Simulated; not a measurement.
# BaF6Cr, LDA +U: a self-consistent calculation at fixed positions

Program: an electronic-structure code (development build), plane waves with its own PAW datasets. The cell is strained, with displaced atoms. It was generated, and needn't be a real material.

## Input

Lengths are in Å, energies in eV and positions fractional. Keys for the starting density, mixing and convergence are left out.

```yaml
crystal:
  lattice:
    - [3.579147, 2.049948, 2.239929]
    - [-3.605956, 2.054072, 2.277551]
    - [-0.009833, -4.153345, 2.3026]
  atoms:
    - { symbol: Ba, position: [0.497071, 0.491371, 0.490069] }
    - { symbol: F, position: [0.258984, 0.898786, 0.258653] }
    - { symbol: F, position: [0.25022, 0.253353, 0.883468] }
    - { symbol: F, position: [0.900389, 0.268017, 0.266145] }
    - { symbol: F, position: [0.753723, 0.092146, 0.742507] }
    - { symbol: F, position: [0.095173, 0.729312, 0.741474] }
    - { symbol: F, position: [0.733925, 0.730573, 0.102036] }
    - { symbol: Cr, position: [0.994594, 0.999296, 0.998315] }
kpoints:
  mp_grid: { grid: [4, 4, 4], shift: [0.0, 0.0, 0.0] }
magnetization:
  spin_polarized: true
scf:
  occupations: { method: cold, width: 0.1159 }
hamiltonian:
  pseudopotentials: { kind: paw }
  xc: lda
  hubbard:
    projectors: atomic
    sites: [{ species: Cr, l: d, u_eff: 6.23 }]
    double_counting: amf
basis:
  ecutwfc: 420
```

## Result

- Free energy: -13873.7527 eV per cell, -1734.2191 eV per atom (its zero depends on the PAW datasets)
- Energy extrapolated to zero smearing: -13873.7527 eV per cell
- Valence electrons: 66
- k-points at the start of the run: 36
- Spin: collinear
- Total spin moment of the cell: about 0.0 μB

Electrons near each atom are the smooth valence density's integral over a sphere (radii in Å: Ba 1.40, F 0.96, Cr 1.40). The spheres may overlap, only waves up to 11 Å⁻¹ are summed, and the values aren't ionic charges. The spin moments are the program's own, from other spheres that don't overlap.

| Atom | Electrons | Spin moment, μB |
|---|---|---|
| Ba 1 | 7.34 | 0.00 |
| F 2 | 6.73 | 0.02 |
| F 3 | 6.74 | -0.02 |
| F 4 | 6.73 | -0.01 |
| F 5 | 6.77 | 0.04 |
| F 6 | 6.73 | -0.01 |
| F 7 | 6.73 | -0.02 |
| Cr 8 | 16.22 | 0.00 |

Eigenvalues of the Hubbard occupation matrices (spin up; spin down):

- Cr 8 3d: 0.27 0.36 0.50 0.53 0.98; 0.29 0.36 0.50 0.53 0.98

Long-wave Fourier components of the smooth valence density, as its integral over the cell times exp(-iG·r), in electrons:

| h k l | d, Å | Re | Im |
|---|---|---|---|
| 0 0 1 | 4.622 | 13.4 | 0.19 |
| 0 1 0 | 4.601 | 13.2 | -0.01 |
| 1 0 0 | 4.556 | 14.8 | 0.36 |
| 1 -1 0 | 3.592 | 11.6 | 0.53 |
| 0 1 -1 | 3.587 | 11.1 | 0.03 |
| 1 0 -1 | 3.583 | 10.9 | -0.71 |
| 0 1 1 | 3.010 | 13.8 | 1.45 |
| 1 0 1 | 2.987 | 13.6 | 1.73 |
| 1 1 0 | 2.970 | 12.8 | -0.46 |
| 1 -1 -1 | 2.845 | 15.5 | -0.71 |
| 1 -1 1 | 2.828 | 13.9 | 1.10 |
| 1 1 -1 | 2.809 | 15.7 | 0.16 |
| 0 0 2 | 2.311 | -7.00 | 1.06 |
| 0 2 0 | 2.300 | -5.44 | -0.62 |

This state isn't known to be the ground state.
